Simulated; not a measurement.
# Co2Y2Sn4, r2SCAN: a self-consistent calculation at fixed positions

Program: an electronic-structure code (development build), plane waves with its own PAW datasets. The cell is a known structure type with other elements put in, then strained and with its atoms displaced. It was generated, and needn't be a real material.

## Input

Lengths are in Å, energies in eV and positions fractional. Keys for the starting density, mixing and convergence are left out.

```yaml
crystal:
  lattice:
    - [4.342124, 0.017608, -0.006873]
    - [2.149803, -5.239332, 0.003189]
    - [0.011628, 0.009284, -7.37862]
  atoms:
    - { symbol: Co, position: [0.797117, 0.417595, 0.742443] }
    - { symbol: Co, position: [0.205635, 0.581674, 0.244927] }
    - { symbol: "Y", position: [0.090808, 0.8662, 0.749524] }
    - { symbol: "Y", position: [0.913113, 0.137714, 0.270894] }
    - { symbol: Sn, position: [0.368652, 0.278648, 0.949572] }
    - { symbol: Sn, position: [0.65038, 0.719994, 0.444874] }
    - { symbol: Sn, position: [0.63982, 0.712727, 0.051243] }
    - { symbol: Sn, position: [0.384082, 0.271462, 0.5464] }
kpoints:
  mp_grid: { grid: [5, 4, 3], shift: [0.0, 0.5, 0.0] }
magnetization:
  spin_polarized: false
scf:
  occupations: { method: fermi_dirac }
  lower_state_search: "off"
hamiltonian:
  pseudopotentials: { kind: paw }
  xc: r2scan
basis:
  ecutwfc: 500
```

## Result

- Free energy: -42139.9892 eV per cell, -5267.4987 eV per atom (its zero depends on the PAW datasets)
- Energy extrapolated to zero smearing: -42139.9287 eV per cell
- Valence electrons: 112
- k-points at the start of the run: 30
- Spin: not polarised

Electrons near each atom are the smooth valence density's integral over a sphere (radii in Å: Co 1.39, Y 1.40, Sn 1.40). The spheres may overlap, only waves up to 11 Å⁻¹ are summed, and the values aren't ionic charges.

| Atom | Electrons |
|---|---|
| Co 1 | 16.66 |
| Co 2 | 16.69 |
| Y 3 | 8.82 |
| Y 4 | 8.87 |
| Sn 5 | 12.36 |
| Sn 6 | 12.41 |
| Sn 7 | 12.38 |
| Sn 8 | 12.42 |

Long-wave Fourier components of the smooth valence density, as its integral over the cell times exp(-iG·r), in electrons:

| h k l | d, Å | Re | Im |
|---|---|---|---|
| 0 0 1 | 7.379 | -1.52 | -0.65 |
| 0 1 0 | 5.248 | -24.2 | -0.43 |
| 0 1 -1 | 4.282 | -17.7 | 0.78 |
| 0 1 1 | 4.272 | 15.0 | 2.09 |
| 1 0 0 | 4.024 | -6.83 | 1.60 |
| 1 1 0 | 4.001 | -4.92 | 0.65 |
| 0 0 2 | 3.689 | -9.69 | 0.22 |
| 1 0 1 | 3.538 | -11.7 | -2.39 |
| 1 0 -1 | 3.527 | 10.4 | -2.28 |
| 1 1 1 | 3.520 | 13.5 | 0.96 |
| 1 1 -1 | 3.514 | -14.5 | -0.36 |
| 0 1 -2 | 3.022 | 9.73 | -3.27 |
| 0 1 2 | 3.015 | 11.4 | 1.81 |
| 1 -1 0 | 2.735 | 9.79 | -2.21 |

This state isn't known to be the ground state.
